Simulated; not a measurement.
# Sn3Pr, a composed functional: a self-consistent calculation at fixed positions

Program: an electronic-structure code (development build), plane waves with its own PAW datasets. The cell is a known structure type with other elements put in, at an estimated volume. It was generated, and needn't be a real material.

## Input

Lengths are in Å, energies in eV and positions fractional. Keys for the starting density, mixing and convergence are left out.

```yaml
crystal:
  lattice:
    - [4.7729137, 0.0, 0.0]
    - [0.0, 4.7729137, 0.0]
    - [0.0, 0.0, 4.7729137]
  atoms:
    - { symbol: Sn, position: [0.0, 0.5, 0.5] }
    - { symbol: Sn, position: [0.5, 0.0, 0.5] }
    - { symbol: Sn, position: [0.5, 0.5, 0.0] }
    - { symbol: Pr, position: [0.0, 0.0, 0.0], spin: 2.0 }
kpoints:
  mp_grid: { grid: [4, 4, 4], shift: [0, 0, 0] }
magnetization:
  spin_polarized: true
scf:
  occupations: { method: fermi_dirac }
hamiltonian:
  pseudopotentials: { kind: paw }
  xc: { preset: r2scan0, exx: 0.259 }
basis:
  ecutwfc: 500
```

## Result

- Free energy: -25064.9772 eV per cell, -6266.2443 eV per atom (its zero depends on the PAW datasets)
- Energy extrapolated to zero smearing: -25064.9658 eV per cell
- Valence electrons: 55
- k-points at the start of the run: 10
- Spin: collinear
- Total spin moment of the cell: about 2.1 μB

Electrons near each atom are the smooth valence density's integral over a sphere (radii in Å: Sn 1.40, Pr 1.40). The spheres may overlap, only waves up to 11 Å⁻¹ are summed, and the values aren't ionic charges. The spin moments are the program's own, from other spheres that don't overlap.

| Atom | Electrons | Spin moment, μB |
|---|---|---|
| Sn 1 | 12.19 | 0.01 |
| Sn 2 | 12.18 | -0.01 |
| Sn 3 | 12.19 | 0.01 |
| Pr 4 | 10.34 | 2.05 |

Long-wave Fourier components of the smooth valence density, as its integral over the cell times exp(-iG·r), in electrons:

| h k l | d, Å | Re | Im |
|---|---|---|---|
| 0 0 1 | 4.773 | -2.07 | 0.00 |
| 0 1 0 | 4.773 | -2.07 | 0.00 |
| 1 0 0 | 4.773 | -2.07 | 0.00 |
| 0 1 1 | 3.375 | -2.59 | 0.00 |
| 0 1 -1 | 3.375 | -2.59 | 0.00 |
| 1 0 1 | 3.375 | -2.61 | 0.00 |
| 1 0 -1 | 3.375 | -2.59 | 0.00 |
| 1 1 0 | 3.375 | -2.59 | 0.00 |
| 1 -1 0 | 3.375 | -2.59 | 0.00 |
| 1 1 1 | 2.756 | 27.4 | 0.00 |
| 1 1 -1 | 2.756 | 27.4 | 0.00 |
| 1 -1 1 | 2.756 | 27.4 | 0.00 |
| 1 -1 -1 | 2.756 | 27.4 | 0.00 |
| 0 0 2 | 2.386 | 23.1 | 0.00 |

This state isn't known to be the ground state. A hybrid can settle in a wrong state on a partly filled d or f shell, so these values are doubtful.
